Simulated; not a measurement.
# FeSnPd2S4, PBE +U with spin-orbit coupling: a self-consistent calculation at fixed positions

Program: an electronic-structure code (development build), plane waves with its own PAW datasets. The cell is a known structure type with other elements put in, then strained and with its atoms displaced. It was generated, and needn't be a real material.

## Input

Lengths are in Å, energies in eV and positions fractional. Keys for the starting density, mixing and convergence are left out.

```yaml
crystal:
  lattice:
    - [-0.040684, 5.577937, -0.050366]
    - [5.55182, -0.040684, -0.016457]
    - [2.771279, 2.816711, -5.27154]
  atoms:
    - { symbol: Fe, position: [0.002068, 0.004309, 0.975519], spin: 4, spin_axis: [0.42065, 0.42755, -0.80016] }
    - { symbol: Sn, position: [0.480242, 0.528539, 0.018196] }
    - { symbol: Pd, position: [0.268878, 0.798633, 0.459899], spin: 1, spin_axis: [0.42065, 0.42755, -0.80016] }
    - { symbol: Pd, position: [0.781091, 0.233686, 0.484814], spin: 1, spin_axis: [0.42065, 0.42755, -0.80016] }
    - { symbol: S, position: [0.377429, 0.37858, 0.760783] }
    - { symbol: S, position: [0.624933, 0.123265, 0.334601] }
    - { symbol: S, position: [0.89495, 0.893286, 0.704973] }
    - { symbol: S, position: [0.079304, 0.590351, 0.284614] }
kpoints:
  mp_grid: { grid: [4, 4, 4], shift: [0.5, 0.0, 0.5] }
magnetization:
  noncollinear: true
  spin_orbit: true
scf:
  occupations: { method: fermi_dirac }
hamiltonian:
  pseudopotentials: { kind: paw_fr }
  xc: pbe
  hubbard:
    projectors: all-electron-ortho-atomic
    sites:
      - { species: Fe, l: d, u_eff: 2.22 }
      - { species: Pd, l: d, u_eff: 0.61 }
basis:
  ecutwfc: 420
```

## Result

- Free energy: -28061.1250 eV per cell, -3507.6406 eV per atom (its zero depends on the PAW datasets)
- Energy extrapolated to zero smearing: -28061.0517 eV per cell
- Valence electrons: 90
- k-points at the start of the run: 64
- Spin: spinor wavefunctions
- Total spin moment of the cell: about (2.4, 1.8, -0.3) μB

Electrons near each atom are the smooth valence density's integral over a sphere (radii in Å: Fe 1.40, Sn 1.40, Pd 1.40, S 1.32). The spheres may overlap, only waves up to 11 Å⁻¹ are summed, and the values aren't ionic charges. The spin moments are the program's own, under a smooth weight round each atom that overlaps its neighbours', so an atom can show some of a neighbour's spin and they needn't add up to the total.

| Atom | Electrons | Spin moment (x, y, z), μB |
|---|---|---|
| Fe 1 | 15.12 | 2.50, 1.86, -0.34 |
| Sn 2 | 12.39 | 0.00, 0.00, 0.00 |
| Pd 3 | 17.47 | -0.09, -0.07, 0.01 |
| Pd 4 | 18.49 | -0.06, -0.04, 0.01 |
| S 5 | 5.37 | 0.01, 0.01, 0.00 |
| S 6 | 6.41 | -0.05, -0.04, 0.01 |
| S 7 | 5.75 | -0.01, -0.01, 0.00 |
| S 8 | 5.81 | -0.01, -0.01, 0.00 |

Eigenvalues of the Hubbard occupation matrices (spin and orbital together):

- Fe 1 3d: 0.08 0.11 0.14 0.27 0.95 0.98 0.98 0.99 0.99 0.99
- Pd 3 4d: 0.78 0.86 0.91 0.92 0.93 0.95 0.97 0.97 0.97 0.97
- Pd 4 4d: 0.83 0.85 0.87 0.88 0.92 0.94 0.95 0.95 0.96 0.97

Long-wave Fourier components of the smooth valence density, as its integral over the cell times exp(-iG·r), in electrons:

| h k l | d, Å | Re | Im |
|---|---|---|---|
| 0 0 1 | 5.237 | -9.44 | -3.92 |
| 1 0 1 | 4.960 | -0.17 | -1.20 |
| 0 1 1 | 4.918 | -2.52 | 5.64 |
| 0 1 0 | 4.893 | 8.74 | -0.05 |
| 1 0 0 | 4.886 | 5.07 | -1.19 |
| 1 -1 0 | 3.964 | -4.50 | 4.32 |
| 1 1 1 | 3.906 | -5.63 | 1.56 |
| 1 -1 1 | 3.174 | 43.9 | 17.1 |
| 1 1 2 | 3.157 | 41.5 | -6.91 |
| 1 -1 -1 | 3.148 | 43.9 | -14.3 |
| 1 1 0 | 3.106 | 42.0 | 3.73 |
| 1 0 2 | 2.984 | 6.05 | 3.67 |
| 0 1 2 | 2.964 | 7.85 | 6.03 |
| 0 1 -1 | 2.947 | -4.26 | -0.38 |

This state isn't known to be the ground state.
